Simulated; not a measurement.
# Br6TeK2, PBE: a self-consistent calculation at fixed positions

Program: an electronic-structure code (development build), plane waves with its own PAW datasets. The cell matches entry 1534441 of the Crystallography Open Database, at 1.025 times its volume per atom.

## Input

Lengths are in Å, energies in eV and positions fractional. Keys for the starting density, mixing and convergence are left out.

```yaml
crystal:
  lattice:
    - [0.0, 5.434969, 5.434969]
    - [5.434969, 0.0, 5.434969]
    - [5.434969, 5.434969, 0.0]
  atoms:
    - { symbol: Br, position: [0.7518, 0.2482, 0.2482] }
    - { symbol: Br, position: [0.2482, 0.7518, 0.2482] }
    - { symbol: Br, position: [0.2482, 0.7518, 0.7518] }
    - { symbol: Br, position: [0.7518, 0.2482, 0.7518] }
    - { symbol: Br, position: [0.2482, 0.2482, 0.7518] }
    - { symbol: Br, position: [0.7518, 0.7518, 0.2482] }
    - { symbol: Te, position: [0.0, 0.0, 0.0] }
    - { symbol: K, position: [0.25, 0.25, 0.25] }
    - { symbol: K, position: [0.75, 0.75, 0.75] }
kpoints:
  mp_grid: { grid: [3, 3, 3], shift: [0.0, 0.0, 0.0] }
magnetization:
  spin_polarized: false
scf:
  occupations: { method: fermi_dirac }
  lower_state_search: "off"
hamiltonian:
  pseudopotentials: { kind: paw }
  xc: pbe
basis:
  ecutwfc: 420
```

## Result

- Free energy: -26763.7633 eV per cell, -2973.7515 eV per atom (its zero depends on the PAW datasets)
- Energy extrapolated to zero smearing: -26763.7633 eV per cell
- Valence electrons: 76
- k-points at the start of the run: 4
- Spin: not polarised

Electrons near each atom are the smooth valence density's integral over a sphere (radii in Å: Br 1.40, Te 1.40, K 1.40). The spheres may overlap, only waves up to 11 Å⁻¹ are summed, and the values aren't ionic charges.

| Atom | Electrons |
|---|---|
| Br 1 | 6.05 |
| Br 2 | 6.05 |
| Br 3 | 6.05 |
| Br 4 | 6.05 |
| Br 5 | 6.05 |
| Br 6 | 6.05 |
| Te 7 | 13.85 |
| K 8 | 7.76 |
| K 9 | 7.76 |

Long-wave Fourier components of the smooth valence density, as its integral over the cell times exp(-iG·r), in electrons:

| h k l | d, Å | Re | Im |
|---|---|---|---|
| 0 0 1 | 6.276 | 14.0 | 0.00 |
| 0 1 0 | 6.276 | 14.0 | 0.00 |
| 1 0 0 | 6.276 | 14.0 | 0.00 |
| 1 1 1 | 6.276 | 14.0 | 0.00 |
| 0 1 1 | 5.435 | 9.51 | 0.00 |
| 1 0 1 | 5.435 | 9.51 | 0.00 |
| 1 1 0 | 5.435 | 9.51 | 0.00 |
| 0 1 -1 | 3.843 | 14.7 | 0.00 |
| 1 0 -1 | 3.843 | 14.7 | 0.00 |
| 1 1 2 | 3.843 | 14.7 | 0.00 |
| 1 2 1 | 3.843 | 14.7 | 0.00 |
| 1 -1 0 | 3.843 | 14.7 | 0.00 |
| 2 1 1 | 3.843 | 14.7 | 0.00 |
| 1 1 -1 | 3.277 | 9.81 | 0.00 |

This state isn't known to be the ground state.
